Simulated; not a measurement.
# Ag3La, HSE06: a self-consistent calculation at fixed positions

Program: an electronic-structure code (development build), plane waves with its own PAW datasets. The cell is a known structure type with other elements put in, then strained and with its atoms displaced. It was generated, and needn't be a real material.

## Input

Lengths are in Å, energies in eV and positions fractional. Keys for the starting density, mixing and convergence are left out.

```yaml
crystal:
  lattice:
    - [4.311408, 0.005638, 0.013463]
    - [0.005638, 4.297527, -0.006479]
    - [0.013463, -0.006479, 4.293167]
  atoms:
    - { symbol: Ag, position: [0.976462, 0.503249, 0.507309] }
    - { symbol: Ag, position: [0.506634, 0.016623, 0.511417] }
    - { symbol: Ag, position: [0.492819, 0.522212, 0.003022] }
    - { symbol: La, position: [0.982952, 0.997064, 0.979535] }
kpoints:
  mp_grid: { grid: [3, 3, 3], shift: [0, 0, 0] }
magnetization:
  spin_polarized: false
scf:
  occupations: { method: fermi_dirac }
hamiltonian:
  pseudopotentials: { kind: paw }
  xc: hse06
basis:
  ecutwfc: 420
```

## Result

The hybrid ran on the mesh above. Its free energy and density were then corrected to a 4×4×4 mesh, by adding the change that a PBE run showed between the two meshes.

- Free energy: -29035.0637 eV per cell, -7258.7659 eV per atom (its zero depends on the PAW datasets)
- Valence electrons: 68
- k-points at the start of the run: 14
- Spin: not polarised

Electrons near each atom are the smooth valence density's integral over a sphere (radii in Å: Ag 1.40, La 1.40). The spheres may overlap, only waves up to 11 Å⁻¹ are summed, and the values aren't ionic charges.

| Atom | Electrons |
|---|---|
| Ag 1 | 18.22 |
| Ag 2 | 18.22 |
| Ag 3 | 18.21 |
| La 4 | 8.30 |

Long-wave Fourier components of the smooth valence density, as its integral over the cell times exp(-iG·r), in electrons:

| h k l | d, Å | Re | Im |
|---|---|---|---|
| 1 0 0 | 4.311 | -9.26 | 2.91 |
| 0 1 0 | 4.298 | -9.01 | 0.98 |
| 0 0 1 | 4.293 | -9.08 | 2.35 |
| 1 0 1 | 3.052 | -8.84 | -2.13 |
| 1 1 0 | 3.048 | -8.56 | -0.46 |
| 0 1 -1 | 3.042 | -8.63 | 1.84 |
| 1 -1 0 | 3.040 | -8.73 | -0.20 |
| 0 1 1 | 3.033 | -8.40 | 4.00 |
| 1 0 -1 | 3.033 | -8.43 | -2.97 |
| 1 -1 1 | 2.489 | 34.7 | 3.56 |
| 1 1 1 | 2.488 | 34.6 | -2.00 |
| 1 1 -1 | 2.482 | 34.7 | 0.23 |
| 1 -1 -1 | 2.473 | 34.2 | 5.75 |
| 2 0 0 | 2.156 | 28.9 | 3.11 |

This state isn't known to be the ground state.
